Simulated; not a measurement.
# Ni2Fe2O8Li2, PBE +U: a self-consistent calculation at fixed positions

Program: an electronic-structure code (development build), plane waves with its own PAW datasets. The cell is a known structure type with other elements put in, at an estimated volume. It was generated, and needn't be a real material.

## Input

Lengths are in Å, energies in eV and positions fractional. Keys for the starting density, mixing and convergence are left out.

```yaml
crystal:
  lattice:
    - [2.71141843, 4.1489517, 0.0]
    - [2.71141843, -4.1489517, 0.0]
    - [0.0, 0.0, -6.01037532]
  atoms:
    - { symbol: Ni, position: [0.851, 0.149, 0.75] }
    - { symbol: Ni, position: [0.149, 0.851, 0.25] }
    - { symbol: Fe, position: [0.5, 0.5, 0.0] }
    - { symbol: Fe, position: [0.5, 0.5, 0.5] }
    - { symbol: O, position: [0.7335, 0.7717, 0.75] }
    - { symbol: O, position: [0.2665, 0.2283, 0.25] }
    - { symbol: O, position: [0.7717, 0.7335, 0.25] }
    - { symbol: O, position: [0.2283, 0.2665, 0.75] }
    - { symbol: O, position: [0.2584, 0.7416, 0.4686] }
    - { symbol: O, position: [0.7416, 0.2584, 0.9686] }
    - { symbol: O, position: [0.7416, 0.2584, 0.5314] }
    - { symbol: O, position: [0.2584, 0.7416, 0.0314] }
    - { symbol: Li, position: [0.1641, 0.8359, 0.75] }
    - { symbol: Li, position: [0.8359, 0.1641, 0.25] }
kpoints:
  mp_grid: { grid: [4, 4, 3], shift: [0.5, 0.5, 0.0] }
magnetization:
  spin_polarized: true
scf:
  occupations: { method: fermi_dirac }
hamiltonian:
  pseudopotentials: { kind: paw }
  xc: pbe
  hubbard:
    projectors: all-electron-ortho-atomic
    sites:
      - { species: Fe, l: d, u_eff: 1.79 }
      - { species: Ni, l: d, u_eff: 2.35 }
basis:
  ecutwfc: 420
```

## Result

- Free energy: -25577.2212 eV per cell, -1826.9444 eV per atom (its zero depends on the PAW datasets)
- Energy extrapolated to zero smearing: -25577.1097 eV per cell
- Valence electrons: 122
- k-points at the start of the run: 12
- Spin: collinear
- Total spin moment of the cell: about 3.2 μB

Electrons near each atom are the smooth valence density's integral over a sphere (radii in Å: Ni 1.38, Fe 1.40, O 0.95, Li 1.40). The spheres may overlap, only waves up to 11 Å⁻¹ are summed, and the values aren't ionic charges. The spin moments are the program's own, from other spheres that don't overlap.

| Atom | Electrons | Spin moment, μB |
|---|---|---|
| Ni 1 | 20.68 | -1.37 |
| Ni 2 | 20.68 | -1.37 |
| Fe 3 | 15.76 | 3.52 |
| Fe 4 | 15.76 | 3.52 |
| O 5 | 5.75 | -0.02 |
| O 6 | 5.75 | -0.02 |
| O 7 | 5.75 | -0.02 |
| O 8 | 5.75 | -0.02 |
| O 9 | 5.80 | -0.21 |
| O 10 | 5.80 | -0.21 |
| O 11 | 5.80 | -0.21 |
| O 12 | 5.80 | -0.21 |
| Li 13 | 3.85 | 0.00 |
| Li 14 | 3.85 | 0.00 |

Long-wave Fourier components of the smooth valence density, as its integral over the cell times exp(-iG·r), in electrons:

| h k l | d, Å | Re | Im |
|---|---|---|---|
| 0 1 0 | 4.539 | -6.71 | 0.00 |
| 1 0 0 | 4.539 | -6.71 | 0.00 |
| 1 -1 0 | 4.149 | 14.3 | 0.00 |
| 0 1 1 | 3.622 | 23.6 | 0.00 |
| 0 1 -1 | 3.622 | -23.6 | 0.00 |
| 1 0 1 | 3.622 | -23.6 | 0.00 |
| 1 0 -1 | 3.622 | 23.6 | 0.00 |
| 1 -1 1 | 3.414 | -27.5 | 0.00 |
| 1 -1 -1 | 3.414 | 27.5 | 0.00 |
| 0 0 2 | 3.005 | -9.50 | 0.00 |
| 1 1 0 | 2.711 | 49.9 | 0.00 |
| 0 1 2 | 2.506 | -37.3 | 0.00 |
| 0 1 -2 | 2.506 | -37.3 | 0.00 |
| 1 0 2 | 2.506 | -37.3 | 0.00 |

This state isn't known to be the ground state.
